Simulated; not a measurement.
# Fe2Se4, a composed functional: a self-consistent calculation at fixed positions

Program: an electronic-structure code (development build), plane waves with its own PAW datasets. The cell is a known structure type with other elements put in, at an estimated volume. It was generated, and needn't be a real material.

## Input

Lengths are in Å, energies in eV and positions fractional. Keys for the starting density, mixing and convergence are left out.

```yaml
crystal:
  lattice:
    - [3.576301, 0.0, 0.0]
    - [0.0, 4.961665, 0.0]
    - [0.0, 0.0, 5.816484]
  atoms:
    - { symbol: Fe, position: [0.0, 0.0, 0.0] }
    - { symbol: Fe, position: [0.5, 0.5, 0.5] }
    - { symbol: Se, position: [0.0, 0.22, 0.36] }
    - { symbol: Se, position: [0.5, 0.28, 0.86] }
    - { symbol: Se, position: [0.0, 0.78, 0.64] }
    - { symbol: Se, position: [0.5, 0.72, 0.14] }
kpoints:
  mp_grid: { grid: [3, 2, 2], shift: [0, 0, 0] }
magnetization:
  spin_polarized: false
scf:
  occupations: { method: fermi_dirac }
hamiltonian:
  pseudopotentials: { kind: paw }
  xc: { exchange: pbe, correlation: pbe, exx: { coeff: 0.39 } }
basis:
  ecutwfc: 420
```

## Result

The hybrid ran on the mesh above. Its free energy and density were then corrected to a 5×4×3 mesh, by adding the change that a PBE run showed between the two meshes.

- Free energy: -30843.1378 eV per cell, -5140.5230 eV per atom (its zero depends on the PAW datasets)
- Valence electrons: 96
- k-points at the start of the run: 8
- Spin: not polarised

Electrons near each atom are the smooth valence density's integral over a sphere (radii in Å: Fe 1.40, Se 1.40). The spheres may overlap, only waves up to 11 Å⁻¹ are summed, and the values aren't ionic charges.

| Atom | Electrons |
|---|---|
| Fe 1 | 16.11 |
| Fe 2 | 16.11 |
| Se 3 | 15.12 |
| Se 4 | 15.12 |
| Se 5 | 15.12 |
| Se 6 | 15.12 |

Long-wave Fourier components of the smooth valence density, as its integral over the cell times exp(-iG·r), in electrons:

| h k l | d, Å | Re | Im |
|---|---|---|---|
| 0 1 1 | 3.775 | 19.8 | 0.00 |
| 0 1 -1 | 3.775 | 19.8 | 0.00 |
| 1 0 1 | 3.046 | -4.67 | 0.00 |
| 1 0 -1 | 3.046 | -4.67 | 0.00 |
| 0 0 2 | 2.908 | 14.6 | 0.00 |
| 1 1 0 | 2.901 | 30.5 | 0.00 |
| 1 -1 0 | 2.901 | 30.5 | 0.00 |
| 1 1 1 | 2.596 | -29.5 | 0.00 |
| 1 1 -1 | 2.596 | 29.5 | 0.00 |
| 1 -1 1 | 2.596 | 29.5 | 0.00 |
| 1 -1 -1 | 2.596 | -29.5 | 0.00 |
| 0 1 2 | 2.509 | 36.9 | 0.00 |
| 0 1 -2 | 2.509 | -36.9 | 0.00 |
| 0 2 0 | 2.481 | -15.2 | 0.00 |

This state isn't known to be the ground state.
